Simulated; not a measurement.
# Si2Mo6, PBE: a self-consistent calculation at fixed positions

Program: an electronic-structure code (development build), plane waves with its own PAW datasets. The cell is a known structure type with other elements put in, at an estimated volume. It was generated, and needn't be a real material.

## Input

Lengths are in Å, energies in eV and positions fractional. Keys for the starting density, mixing and convergence are left out.

```yaml
crystal:
  lattice:
    - [4.887136, 0.0, 0.0]
    - [0.0, 4.887136, 0.0]
    - [0.0, 0.0, 4.887136]
  atoms:
    - { symbol: Si, position: [0.0, 0.0, 0.0] }
    - { symbol: Si, position: [0.5, 0.5, 0.5] }
    - { symbol: Mo, position: [0.25, 0.0, 0.5] }
    - { symbol: Mo, position: [0.5, 0.75, 0.0] }
    - { symbol: Mo, position: [0.75, 0.0, 0.5] }
    - { symbol: Mo, position: [0.5, 0.25, 0.0] }
    - { symbol: Mo, position: [0.0, 0.5, 0.75] }
    - { symbol: Mo, position: [0.0, 0.5, 0.25] }
kpoints:
  mp_grid: { grid: [4, 4, 4], shift: [0.5, 0.5, 0.5] }
magnetization:
  spin_polarized: false
scf:
  occupations: { method: fermi_dirac }
  lower_state_search: "off"
hamiltonian:
  pseudopotentials: { kind: paw }
  xc: pbe
basis:
  ecutwfc: 420
```

## Result

- Free energy: -31010.4673 eV per cell, -3876.3084 eV per atom (its zero depends on the PAW datasets)
- Energy extrapolated to zero smearing: -31010.4138 eV per cell
- Valence electrons: 92
- k-points at the start of the run: 4
- Spin: not polarised

Electrons near each atom are the smooth valence density's integral over a sphere (radii in Å: Si 1.40, Mo 1.40). The spheres may overlap, only waves up to 11 Å⁻¹ are summed, and the values aren't ionic charges.

| Atom | Electrons |
|---|---|
| Si 1 | 3.76 |
| Si 2 | 3.76 |
| Mo 3 | 13.01 |
| Mo 4 | 13.01 |
| Mo 5 | 13.01 |
| Mo 6 | 13.01 |
| Mo 7 | 13.01 |
| Mo 8 | 13.01 |

Long-wave Fourier components of the smooth valence density, as its integral over the cell times exp(-iG·r), in electrons:

| h k l | d, Å | Re | Im |
|---|---|---|---|
| 0 1 1 | 3.456 | -14.6 | 0.00 |
| 0 1 -1 | 3.456 | -14.6 | 0.00 |
| 1 0 1 | 3.456 | -14.6 | 0.00 |
| 1 0 -1 | 3.456 | -14.6 | 0.00 |
| 1 1 0 | 3.456 | -14.6 | 0.00 |
| 1 -1 0 | 3.456 | -14.6 | 0.00 |
| 0 0 2 | 2.444 | 13.0 | 0.00 |
| 0 2 0 | 2.444 | 13.0 | 0.00 |
| 2 0 0 | 2.444 | 13.0 | 0.00 |
| 0 1 2 | 2.186 | 20.2 | 0.00 |
| 0 1 -2 | 2.186 | 20.2 | 0.00 |
| 0 2 1 | 2.186 | -20.2 | 0.00 |
| 0 2 -1 | 2.186 | -20.2 | 0.00 |
| 1 0 2 | 2.186 | -20.2 | 0.00 |

This state isn't known to be the ground state.
